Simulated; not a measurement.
# Al8Fe4, a composed functional +U: a self-consistent calculation at fixed positions

Program: an electronic-structure code (development build), plane waves with its own PAW datasets. The cell is a crystal's, with a point defect. It was generated, and needn't be a real material.

## Input

Lengths are in Å, energies in eV and positions fractional. Keys for the starting density, mixing and convergence are left out.

```yaml
crystal:
  lattice:
    - [0.005463, -0.012684, 5.009364]
    - [4.318802, -4.319424, 2.520378]
    - [4.309542, 4.315627, -2.510927]
  atoms:
    - { symbol: Al, position: [0.458395, 0.832428, 0.78483] }
    - { symbol: Al, position: [0.242399, 0.246969, 0.746477] }
    - { symbol: Al, position: [0.506135, 0.263341, 0.175152] }
    - { symbol: Al, position: [0.757061, 0.781381, 0.237293] }
    - { symbol: Al, position: [0.918313, 0.33162, 0.334517] }
    - { symbol: Al, position: [0.298249, 0.636231, 0.327665] }
    - { symbol: Al, position: [0.984154, 0.649319, 0.68144] }
    - { symbol: Al, position: [0.711652, 0.338367, 0.661391] }
    - { symbol: Fe, position: [0.495732, 0.985482, 0.469969] }
    - { symbol: Fe, position: [0.449383, 0.494284, 0.942614] }
    - { symbol: Fe, position: [0.022526, 0.966128, 0.528054] }
    - { symbol: Fe, position: [0.9403, 0.491965, 0.009967] }
kpoints:
  mp_grid: { grid: [4, 3, 3], shift: [0.0, 0.5, 0.5] }
magnetization:
  spin_polarized: false
scf:
  occupations: { method: gaussian, width: 0.0779 }
  lower_state_search: "off"
hamiltonian:
  pseudopotentials: { kind: paw }
  xc: { exchange: rpbe, correlation: lda }
  hubbard:
    projectors: all-electron-ortho-atomic
    sites: [{ species: Fe, l: d, u_eff: 5.93 }]
basis:
  ecutwfc: 420
```

## Result

- Free energy: -22456.2755 eV per cell, -1871.3563 eV per atom (its zero depends on the PAW datasets)
- Energy extrapolated to zero smearing: -22456.2700 eV per cell
- Valence electrons: 88
- k-points at the start of the run: 19
- Spin: not polarised

Electrons near each atom are the smooth valence density's integral over a sphere (radii in Å: Al 1.40, Fe 1.40). The spheres may overlap, only waves up to 11 Å⁻¹ are summed, and the values aren't ionic charges.

| Atom | Electrons |
|---|---|
| Al 1 | 2.48 |
| Al 2 | 2.72 |
| Al 3 | 2.63 |
| Al 4 | 2.51 |
| Al 5 | 2.43 |
| Al 6 | 2.32 |
| Al 7 | 2.44 |
| Al 8 | 2.38 |
| Fe 9 | 15.83 |
| Fe 10 | 16.28 |
| Fe 11 | 16.20 |
| Fe 12 | 16.10 |

Eigenvalues of the Hubbard occupation matrices (for one spin):

- Fe 9 3d: 0.05 0.80 0.84 0.91 0.93
- Fe 10 3d: 0.15 0.78 0.84 0.90 0.92
- Fe 11 3d: 0.12 0.82 0.84 0.89 0.91
- Fe 12 3d: 0.15 0.77 0.84 0.88 0.93

Long-wave Fourier components of the smooth valence density, as its integral over the cell times exp(-iG·r), in electrons:

| h k l | d, Å | Re | Im |
|---|---|---|---|
| 0 1 0 | 6.102 | -3.77 | 2.54 |
| 0 0 1 | 6.096 | -2.92 | 4.33 |
| 1 1 -1 | 4.341 | -0.77 | -8.64 |
| 1 1 0 | 4.336 | -0.74 | -1.45 |
| 1 0 -1 | 4.328 | -4.65 | 2.98 |
| 1 0 0 | 4.322 | -1.04 | -1.01 |
| 0 1 1 | 4.314 | -50.7 | -8.72 |
| 0 1 -1 | 4.311 | -50.9 | -1.55 |
| 1 2 -1 | 3.065 | 0.51 | 0.04 |
| 1 2 0 | 3.064 | -1.46 | 0.71 |
| 1 1 -2 | 3.060 | 0.19 | -2.84 |
| 1 0 -2 | 3.056 | -0.42 | 16.6 |
| 1 1 1 | 3.055 | -2.00 | 7.94 |
| 1 -1 -1 | 3.051 | 0.80 | -6.04 |

A later search on this cell and these settings reached a lower state, so the state above isn't the ground state.
